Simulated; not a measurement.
# Au2La2Mg3Cd, PBE: a self-consistent calculation at fixed positions

Program: an electronic-structure code (development build), plane waves with its own PAW datasets. The cell is a crystal's, with a point defect. It was generated, and needn't be a real material.

## Input

Lengths are in Å, energies in eV and positions fractional. Keys for the starting density, mixing and convergence are left out.

```yaml
crystal:
  lattice:
    - [4.560203, -0.052501, -0.036235]
    - [2.341759, -5.327987, -0.022184]
    - [0.064912, -0.006202, -8.189657]
  atoms:
    - { symbol: Au, position: [0.759856, 0.48398, 0.76219] }
    - { symbol: Au, position: [0.223476, 0.537516, 0.248804] }
    - { symbol: La, position: [0.099475, 0.861034, 0.742404] }
    - { symbol: La, position: [0.959093, 0.140243, 0.263817] }
    - { symbol: Mg, position: [0.359603, 0.289082, 0.950574] }
    - { symbol: Cd, position: [0.695752, 0.685675, 0.464811] }
    - { symbol: Mg, position: [0.656486, 0.686986, 0.066553] }
    - { symbol: Mg, position: [0.378623, 0.285307, 0.559822] }
kpoints:
  mp_grid: { grid: [4, 4, 3], shift: [0.0, 0.5, 0.5] }
magnetization:
  spin_polarized: false
scf:
  occupations: { method: fermi_dirac }
  lower_state_search: "off"
hamiltonian:
  pseudopotentials: { kind: paw }
  xc: pbe
basis:
  ecutwfc: 420
```

## Result

- Free energy: -52828.6273 eV per cell, -6603.5784 eV per atom (its zero depends on the PAW datasets)
- Energy extrapolated to zero smearing: -52828.5461 eV per cell
- Valence electrons: 110
- k-points at the start of the run: 24
- Spin: not polarised

Electrons near each atom are the smooth valence density's integral over a sphere (radii in Å: Au 1.40, La 1.40, Mg 1.40, Cd 1.40). The spheres may overlap, only waves up to 11 Å⁻¹ are summed, and the values aren't ionic charges.

| Atom | Electrons |
|---|---|
| Au 1 | 17.95 |
| Au 2 | 17.91 |
| La 3 | 8.21 |
| La 4 | 8.19 |
| Mg 5 | 8.95 |
| Cd 6 | 18.85 |
| Mg 7 | 8.98 |
| Mg 8 | 8.93 |

Long-wave Fourier components of the smooth valence density, as its integral over the cell times exp(-iG·r), in electrons:

| h k l | d, Å | Re | Im |
|---|---|---|---|
| 0 0 1 | 8.189 | -9.34 | -1.65 |
| 0 1 0 | 5.301 | -36.3 | 9.22 |
| 0 1 1 | 4.452 | 8.03 | -6.63 |
| 0 1 -1 | 4.447 | -5.38 | -9.02 |
| 1 1 0 | 4.224 | -12.7 | -6.36 |
| 1 0 0 | 4.153 | -6.63 | 8.14 |
| 0 0 2 | 4.094 | -8.74 | 2.52 |
| 1 1 1 | 3.777 | 19.6 | 5.05 |
| 1 1 -1 | 3.731 | -7.97 | 1.40 |
| 1 0 1 | 3.725 | -12.2 | -10.9 |
| 1 0 -1 | 3.683 | 14.1 | -4.88 |
| 0 1 2 | 3.242 | 9.14 | 1.88 |
| 0 1 -2 | 3.238 | 9.35 | 5.32 |
| 1 1 2 | 2.962 | -22.8 | -2.97 |

This state isn't known to be the ground state.
